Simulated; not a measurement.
# Pt3Se4Cs2, a composed functional: a self-consistent calculation at fixed positions

Program: an electronic-structure code (development build), plane waves with its own PAW datasets. The cell is a known structure type with other elements put in, then strained and with its atoms displaced. It was generated, and needn't be a real material.

## Input

Lengths are in Å, energies in eV and positions fractional. Keys for the starting density, mixing and convergence are left out.

```yaml
crystal:
  lattice:
    - [-5.526719, -0.182079, 2.990243]
    - [5.70279, 0.106725, 3.28948]
    - [0.268871, 6.803447, 3.059672]
  atoms:
    - { symbol: Pt, position: [0.008212, 0.043382, 0.981911] }
    - { symbol: Se, position: [0.755364, 0.092106, 0.221855] }
    - { symbol: Se, position: [0.261452, 0.948291, 0.800144] }
    - { symbol: Se, position: [0.9482, 0.270272, 0.771626] }
    - { symbol: Se, position: [0.023106, 0.734812, 0.211155] }
    - { symbol: Pt, position: [0.036729, 0.519365, 0.023799] }
    - { symbol: Pt, position: [0.472787, 0.97785, 0.99293] }
    - { symbol: Cs, position: [0.648273, 0.641984, 0.705555] }
    - { symbol: Cs, position: [0.350032, 0.324325, 0.335271] }
kpoints:
  mp_grid: { grid: [4, 4, 3], shift: [0.0, 0.5, 0.5] }
magnetization:
  spin_polarized: false
scf:
  occupations: { method: fermi_dirac, width: 0.0454 }
  lower_state_search: "off"
hamiltonian:
  pseudopotentials: { kind: paw }
  xc:
    exchange: { pbe: { weight: 1.0, kappa: 1.034, mu: 0.1396 } }
    correlation: { pbe: { weight: 1.0, beta: 0.0356 } }
basis:
  ecutwfc: 420
```

## Result

- Free energy: -70246.3294 eV per cell, -7805.1477 eV per atom (its zero depends on the PAW datasets)
- Energy extrapolated to zero smearing: -70246.3290 eV per cell
- Valence electrons: 136
- k-points at the start of the run: 24
- Spin: not polarised

Electrons near each atom are the smooth valence density's integral over a sphere (radii in Å: Pt 1.40, Se 1.40, Cs 1.40). The spheres may overlap, only waves up to 11 Å⁻¹ are summed, and the values aren't ionic charges.

| Atom | Electrons |
|---|---|
| Pt 1 | 17.63 |
| Se 2 | 15.38 |
| Se 3 | 15.97 |
| Se 4 | 15.59 |
| Se 5 | 15.54 |
| Pt 6 | 17.43 |
| Pt 7 | 17.53 |
| Cs 8 | 6.71 |
| Cs 9 | 6.70 |

Long-wave Fourier components of the smooth valence density, as its integral over the cell times exp(-iG·r), in electrons:

| h k l | d, Å | Re | Im |
|---|---|---|---|
| 0 0 1 | 6.832 | 55.5 | 0.65 |
| 1 -1 0 | 5.602 | -25.6 | 1.39 |
| 0 1 1 | 5.194 | 29.3 | 6.64 |
| 0 1 0 | 5.181 | 29.6 | -3.97 |
| 1 0 0 | 5.062 | 33.9 | -4.29 |
| 1 0 1 | 4.901 | 33.1 | -10.4 |
| 1 -1 -1 | 4.450 | -20.5 | -1.49 |
| 1 -1 1 | 4.224 | -24.0 | 4.04 |
| 1 0 -1 | 3.552 | 6.44 | -3.63 |
| 0 1 2 | 3.541 | 8.97 | 13.5 |
| 0 1 -1 | 3.529 | 10.4 | -1.24 |
| 0 0 2 | 3.416 | -11.8 | 2.09 |
| 1 0 2 | 3.389 | 6.13 | -15.6 |
| 1 -2 -1 | 3.223 | -23.9 | 2.51 |

This state isn't known to be the ground state.
